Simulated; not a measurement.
# Tl3Eu3V3, PBE: a self-consistent calculation at fixed positions

Program: an electronic-structure code (development build), plane waves with its own PAW datasets. The cell is a known structure type with other elements put in, at an estimated volume. It was generated, and needn't be a real material.

## Input

Lengths are in Å, energies in eV and positions fractional. Keys for the starting density, mixing and convergence are left out.

```yaml
crystal:
  lattice:
    - [3.81425272, 6.6064783, 0.0]
    - [-3.81425272, 6.6064783, 0.0]
    - [0.0, 0.0, 4.67492977]
  atoms:
    - { symbol: Tl, position: [0.3333, 0.3334, 0.5] }
    - { symbol: Tl, position: [0.6667, 0.6666, 0.5] }
    - { symbol: Tl, position: [0.0, 0.0, 0.0] }
    - { symbol: Eu, position: [0.57295, 0.42705, 0.0], spin: 7.0 }
    - { symbol: Eu, position: [0.42705, 0.0, 0.0], spin: 7.0 }
    - { symbol: Eu, position: [0.0, 0.57295, 0.0], spin: 7.0 }
    - { symbol: V, position: [0.2437, 0.7563, 0.5], spin: 2.0 }
    - { symbol: V, position: [0.7563, 0.0, 0.5], spin: 2.0 }
    - { symbol: V, position: [0.0, 0.2437, 0.5], spin: 2.0 }
kpoints:
  mp_grid: { grid: [3, 3, 4], shift: [0.0, 0.0, 0.0] }
magnetization:
  spin_polarized: true
scf:
  occupations: { method: fermi_dirac }
hamiltonian:
  pseudopotentials: { kind: paw }
  xc: pbe
basis:
  ecutwfc: 420
```

## Result

- Free energy: -69366.9485 eV per cell, -7707.4387 eV per atom (its zero depends on the PAW datasets)
- Energy extrapolated to zero smearing: -69366.6516 eV per cell
- Valence electrons: 129
- k-points at the start of the run: 12
- Spin: collinear
- Total spin moment of the cell: about 30.2 μB

Electrons near each atom are the smooth valence density's integral over a sphere (radii in Å: Tl 1.40, Eu 1.40, V 1.40). The spheres may overlap, only waves up to 11 Å⁻¹ are summed, and the values aren't ionic charges. The spin moments are the program's own, from other spheres that don't overlap.

| Atom | Electrons | Spin moment, μB |
|---|---|---|
| Tl 1 | 11.49 | 0.00 |
| Tl 2 | 11.49 | 0.00 |
| Tl 3 | 11.47 | -0.07 |
| Eu 4 | 14.78 | 6.75 |
| Eu 5 | 14.78 | 6.75 |
| Eu 6 | 14.78 | 6.75 |
| V 7 | 11.76 | 2.59 |
| V 8 | 11.76 | 2.59 |
| V 9 | 11.76 | 2.59 |

Long-wave Fourier components of the smooth valence density, as its integral over the cell times exp(-iG·r), in electrons:

| h k l | d, Å | Re | Im |
|---|---|---|---|
| 0 1 0 | 6.606 | 0.90 | 0.00 |
| 1 0 0 | 6.606 | 0.91 | 0.00 |
| 1 1 0 | 6.606 | 0.91 | 0.00 |
| 0 0 1 | 4.675 | -2.65 | 0.00 |
| 0 1 1 | 3.816 | -2.30 | 0.00 |
| 0 1 -1 | 3.816 | -2.30 | 0.00 |
| 1 0 1 | 3.816 | -2.30 | 0.00 |
| 1 0 -1 | 3.816 | -2.30 | 0.00 |
| 1 1 1 | 3.816 | -2.30 | 0.00 |
| 1 1 -1 | 3.816 | -2.30 | 0.00 |
| 1 2 0 | 3.814 | 3.29 | -0.94 |
| 1 -1 0 | 3.814 | 3.29 | -0.94 |
| 2 1 0 | 3.814 | 3.29 | 0.94 |
| 0 2 0 | 3.303 | 14.5 | 0.00 |

This state isn't known to be the ground state.
